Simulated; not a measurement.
# Y3Ga3Mg3, PBE: a self-consistent calculation at fixed positions

Program: an electronic-structure code (development build), plane waves with its own PAW datasets. The cell is strained, with displaced atoms. It was generated, and needn't be a real material.

## Input

Lengths are in Å, energies in eV and positions fractional. Keys for the starting density, mixing and convergence are left out.

```yaml
crystal:
  lattice:
    - [3.596379, 6.170479, 0.011121]
    - [-3.693281, 6.226425, 0.032879]
    - [-0.013232, 0.015449, 4.451034]
  atoms:
    - { symbol: "Y", position: [0.575913, 0.386178, 0.534313] }
    - { symbol: "Y", position: [0.431696, 0.977235, 0.523576] }
    - { symbol: "Y", position: [0.024202, 0.548638, 0.498918] }
    - { symbol: Ga, position: [0.342769, 0.350639, 0.028601] }
    - { symbol: Ga, position: [0.652781, 0.703585, 0.085837] }
    - { symbol: Ga, position: [0.995236, 0.975914, 0.457384] }
    - { symbol: Mg, position: [0.216232, 0.767185, 0.053577] }
    - { symbol: Mg, position: [0.728756, 0.991939, 0.940121] }
    - { symbol: Mg, position: [0.002349, 0.229047, 0.99793] }
kpoints:
  mp_grid: { grid: [3, 3, 4], shift: [0.5, 0.0, 0.5] }
magnetization:
  spin_polarized: false
scf:
  occupations: { method: fermi_dirac }
  lower_state_search: "off"
hamiltonian:
  pseudopotentials: { kind: paw }
  xc: pbe
basis:
  ecutwfc: 420
```

## Result

- Free energy: -28669.4325 eV per cell, -3185.4925 eV per atom (its zero depends on the PAW datasets)
- Energy extrapolated to zero smearing: -28669.3815 eV per cell
- Valence electrons: 102
- k-points at the start of the run: 18
- Spin: not polarised

Electrons near each atom are the smooth valence density's integral over a sphere (radii in Å: Y 1.40, Ga 1.40, Mg 1.40). The spheres may overlap, only waves up to 11 Å⁻¹ are summed, and the values aren't ionic charges.

| Atom | Electrons |
|---|---|
| Y 1 | 8.85 |
| Y 2 | 8.91 |
| Y 3 | 8.86 |
| Ga 4 | 12.20 |
| Ga 5 | 12.15 |
| Ga 6 | 12.14 |
| Mg 7 | 9.13 |
| Mg 8 | 9.17 |
| Mg 9 | 8.96 |

Long-wave Fourier components of the smooth valence density, as its integral over the cell times exp(-iG·r), in electrons:

| h k l | d, Å | Re | Im |
|---|---|---|---|
| 0 1 0 | 6.326 | 5.98 | 2.16 |
| 1 0 0 | 6.241 | 0.92 | -0.81 |
| 1 1 0 | 6.198 | 1.63 | 6.02 |
| 0 0 1 | 4.451 | 11.2 | -7.39 |
| 0 1 1 | 3.655 | 2.79 | 2.47 |
| 1 -1 0 | 3.644 | 12.8 | 6.61 |
| 1 1 1 | 3.627 | -10.7 | -1.24 |
| 1 0 -1 | 3.626 | -4.12 | 0.76 |
| 0 1 -1 | 3.625 | -11.6 | -2.40 |
| 1 0 1 | 3.621 | -9.60 | -2.51 |
| 1 2 0 | 3.619 | 15.5 | -3.64 |
| 1 1 -1 | 3.603 | -2.41 | 1.30 |
| 2 1 0 | 3.571 | 17.6 | -7.69 |
| 0 2 0 | 3.163 | 1.94 | 10.9 |

This state isn't known to be the ground state.
